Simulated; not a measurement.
# Ba4Ge2Ga2N2, PBEsol: a self-consistent calculation at fixed positions

Program: an electronic-structure code (development build), plane waves with its own PAW datasets. The cell is strained, with displaced atoms. It was generated, and needn't be a real material.

## Input

Lengths are in Å, energies in eV and positions fractional. Keys for the starting density, mixing and convergence are left out.

```yaml
crystal:
  lattice:
    - [7.303844, -0.053351, 0.031771]
    - [-0.030985, 4.222355, -0.007435]
    - [-2.996513, 0.006606, 8.949008]
  atoms:
    - { symbol: Ba, position: [0.801573, 0.243449, 0.04052] }
    - { symbol: Ba, position: [0.210086, 0.759576, 0.962319] }
    - { symbol: Ba, position: [0.810307, 0.241551, 0.61853] }
    - { symbol: Ba, position: [0.187027, 0.753299, 0.380389] }
    - { symbol: Ge, position: [0.3424, 0.254443, 0.708267] }
    - { symbol: Ge, position: [0.662476, 0.76043, 0.294643] }
    - { symbol: Ga, position: [0.465493, 0.249785, 0.250209] }
    - { symbol: Ga, position: [0.542021, 0.748414, 0.752] }
    - { symbol: "N", position: [0.185355, 0.253675, 0.176841] }
    - { symbol: "N", position: [0.821476, 0.754022, 0.825219] }
kpoints:
  mp_grid: { grid: [3, 4, 2], shift: [0.5, 0.5, 0.5] }
magnetization:
  spin_polarized: false
scf:
  occupations: { method: fermi_dirac }
  lower_state_search: "off"
hamiltonian:
  pseudopotentials: { kind: paw }
  xc: pbesol
basis:
  ecutwfc: 420
```

## Result

- Free energy: -40207.3565 eV per cell, -4020.7357 eV per atom (its zero depends on the PAW datasets)
- Energy extrapolated to zero smearing: -40207.3407 eV per cell
- Valence electrons: 104
- k-points at the start of the run: 12
- Spin: not polarised

Electrons near each atom are the smooth valence density's integral over a sphere (radii in Å: Ba 1.40, Ge 1.40, Ga 1.40, N 1.02). The spheres may overlap, only waves up to 11 Å⁻¹ are summed, and the values aren't ionic charges.

| Atom | Electrons |
|---|---|
| Ba 1 | 7.38 |
| Ba 2 | 7.38 |
| Ba 3 | 7.37 |
| Ba 4 | 7.37 |
| Ge 5 | 12.90 |
| Ge 6 | 12.91 |
| Ga 7 | 12.29 |
| Ga 8 | 12.29 |
| N 9 | 4.67 |
| N 10 | 4.66 |

Long-wave Fourier components of the smooth valence density, as its integral over the cell times exp(-iG·r), in electrons:

| h k l | d, Å | Re | Im |
|---|---|---|---|
| 0 0 1 | 8.962 | 1.48 | -0.15 |
| 1 0 0 | 6.935 | -22.8 | 0.56 |
| 1 0 -1 | 6.572 | 3.91 | -0.12 |
| 1 0 1 | 4.804 | 7.05 | -0.66 |
| 0 0 2 | 4.481 | -35.6 | 0.55 |
| 1 0 -2 | 4.453 | 33.3 | -0.15 |
| 0 1 0 | 4.222 | 1.33 | -0.02 |
| 0 1 -1 | 3.824 | 2.22 | 0.84 |
| 0 1 1 | 3.814 | -2.03 | -0.78 |
| 2 0 -1 | 3.641 | 15.9 | 0.47 |
| 1 -1 0 | 3.631 | 12.9 | 0.76 |
| 1 1 0 | 3.583 | -12.7 | 1.35 |
| 1 -1 -1 | 3.571 | 2.84 | -1.00 |
| 1 1 -1 | 3.533 | -3.16 | -1.11 |

This state isn't known to be the ground state.
